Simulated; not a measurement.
# Ga13Al, PBE: a self-consistent calculation at fixed positions

Program: an electronic-structure code (development build), plane waves with its own PAW datasets. The cell is a known structure type with other elements put in, then strained and with its atoms displaced. It was generated, and needn't be a real material.

## Input

Lengths are in Å, energies in eV and positions fractional. Keys for the starting density, mixing and convergence are left out.

```yaml
crystal:
  lattice:
    - [3.78417, 3.897241, 4.24133]
    - [3.833883, -4.001174, 4.294455]
    - [3.209406, 0.008149, -4.263387]
  atoms:
    - { symbol: Ga, position: [0.999784, 0.001231, 0.992548] }
    - { symbol: Al, position: [0.000134, 0.996883, 0.496955] }
    - { symbol: Ga, position: [0.609147, 0.617029, 0.939017] }
    - { symbol: Ga, position: [0.385534, 0.389322, 0.075281] }
    - { symbol: Ga, position: [0.226676, 0.218761, 0.373453] }
    - { symbol: Ga, position: [0.78531, 0.774277, 0.637501] }
    - { symbol: Ga, position: [0.370523, 0.786023, 0.324781] }
    - { symbol: Ga, position: [0.220457, 0.620555, 0.692491] }
    - { symbol: Ga, position: [0.626615, 0.219803, 0.684288] }
    - { symbol: Ga, position: [0.789347, 0.361985, 0.323713] }
    - { symbol: Ga, position: [0.351788, 0.998587, 0.795509] }
    - { symbol: Ga, position: [0.001026, 0.653124, 0.191749] }
    - { symbol: Ga, position: [0.651096, 0.004257, 0.183937] }
    - { symbol: Ga, position: [0.99959, 0.352403, 0.796167] }
kpoints:
  mp_grid: { grid: [3, 3, 4], shift: [0.0, 0.0, 0.5] }
magnetization:
  spin_polarized: false
scf:
  occupations: { method: fermi_dirac }
  lower_state_search: "off"
hamiltonian:
  pseudopotentials: { kind: paw }
  xc: pbe
basis:
  ecutwfc: 420
```

## Result

- Free energy: -49715.2622 eV per cell, -3551.0902 eV per atom (its zero depends on the PAW datasets)
- Energy extrapolated to zero smearing: -49715.1660 eV per cell
- Valence electrons: 172
- k-points at the start of the run: 18
- Spin: not polarised

Electrons near each atom are the smooth valence density's integral over a sphere (radii in Å: Ga 1.40, Al 1.40). The spheres may overlap, only waves up to 11 Å⁻¹ are summed, and the values aren't ionic charges.

| Atom | Electrons |
|---|---|
| Ga 1 | 12.05 |
| Al 2 | 2.37 |
| Ga 3 | 12.00 |
| Ga 4 | 12.04 |
| Ga 5 | 11.96 |
| Ga 6 | 11.95 |
| Ga 7 | 11.96 |
| Ga 8 | 11.96 |
| Ga 9 | 11.94 |
| Ga 10 | 11.95 |
| Ga 11 | 12.03 |
| Ga 12 | 12.01 |
| Ga 13 | 12.03 |
| Ga 14 | 12.00 |

Long-wave Fourier components of the smooth valence density, as its integral over the cell times exp(-iG·r), in electrons:

| h k l | d, Å | Re | Im |
|---|---|---|---|
| 0 1 0 | 6.513 | -1.36 | -0.56 |
| 1 0 0 | 6.404 | -1.40 | -0.67 |
| 1 1 0 | 5.609 | -5.41 | 0.97 |
| 0 0 1 | 5.233 | 11.1 | 1.60 |
| 0 1 -1 | 4.326 | -0.10 | 2.40 |
| 1 0 -1 | 4.295 | -1.15 | 0.50 |
| 1 1 -1 | 4.265 | 3.77 | 3.45 |
| 1 -1 0 | 3.949 | -7.03 | 0.45 |
| 0 1 1 | 3.871 | -0.92 | 1.67 |
| 1 0 1 | 3.847 | -0.80 | 1.93 |
| 1 1 1 | 3.500 | 11.0 | 1.46 |
| 1 2 0 | 3.404 | -7.13 | -1.88 |
| 2 1 0 | 3.356 | -7.88 | 0.93 |
| 0 2 0 | 3.257 | -10.3 | -0.61 |

This state isn't known to be the ground state.
